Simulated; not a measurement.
# P2Eu2Au, PBE0: a self-consistent calculation at fixed positions

Program: an electronic-structure code (development build), plane waves with its own PAW datasets. The cell is a crystal's, with a point defect. It was generated, and needn't be a real material.

## Input

Lengths are in Å, energies in eV and positions fractional. Keys for the starting density, mixing and convergence are left out.

```yaml
crystal:
  lattice:
    - [4.341321, 0.002438, 0.119958]
    - [-2.168549, 3.689139, -0.061335]
    - [0.22968, -0.002999, 8.343888]
  atoms:
    - { symbol: P, position: [0.370256, 0.616421, 0.243421] }
    - { symbol: P, position: [0.620574, 0.350612, 0.750332] }
    - { symbol: Eu, position: [0.0398, 0.087242, 0.9954], spin: 7.0 }
    - { symbol: Eu, position: [0.016891, 0.933716, 0.491878], spin: 7.0 }
    - { symbol: Au, position: [0.579805, 0.27211, 0.296342] }
kpoints:
  mp_grid: { grid: [5, 5, 2], shift: [0, 0, 0] }
magnetization:
  spin_polarized: true
scf:
  occupations: { method: gaussian, width: 0.0272 }
hamiltonian:
  pseudopotentials: { kind: paw }
  xc: pbe0
basis:
  ecutwfc: 420
```

## Result

- Free energy: -32199.0478 eV per cell, -6439.8096 eV per atom (its zero depends on the PAW datasets)
- Energy extrapolated to zero smearing: -32199.0478 eV per cell
- Valence electrons: 63
- k-points at the start of the run: 26
- Spin: collinear
- Total spin moment of the cell: about 13.1 μB

Electrons near each atom are the smooth valence density's integral over a sphere (radii in Å: P 1.39, Eu 1.40, Au 1.40). The spheres may overlap, only waves up to 11 Å⁻¹ are summed, and the values aren't ionic charges. The spin moments are the program's own, from other spheres that don't overlap.

| Atom | Electrons | Spin moment, μB |
|---|---|---|
| P 1 | 4.96 | -0.04 |
| P 2 | 4.22 | -0.59 |
| Eu 3 | 14.80 | 6.82 |
| Eu 4 | 14.90 | 6.74 |
| Au 5 | 18.24 | -0.02 |

Long-wave Fourier components of the smooth valence density, as its integral over the cell times exp(-iG·r), in electrons:

| h k l | d, Å | Re | Im |
|---|---|---|---|
| 0 0 1 | 8.334 | -4.91 | -17.2 |
| 0 0 2 | 4.167 | 6.08 | 9.80 |
| 1 0 0 | 3.741 | 6.70 | 2.39 |
| 1 -1 0 | 3.737 | 15.9 | -15.3 |
| 0 1 0 | 3.690 | 14.7 | -15.3 |
| 1 0 1 | 3.474 | 5.60 | 7.21 |
| 1 -1 1 | 3.473 | -4.99 | 16.3 |
| 0 1 -1 | 3.375 | 8.26 | -8.03 |
| 0 1 1 | 3.373 | -8.70 | -4.41 |
| 1 0 -1 | 3.354 | 0.13 | -13.7 |
| 1 -1 -1 | 3.350 | 9.60 | 8.29 |
| 1 0 2 | 2.851 | 25.8 | -11.4 |
| 1 -1 2 | 2.851 | 26.8 | 5.91 |
| 0 0 3 | 2.778 | 8.23 | 6.27 |

This state isn't known to be the ground state.
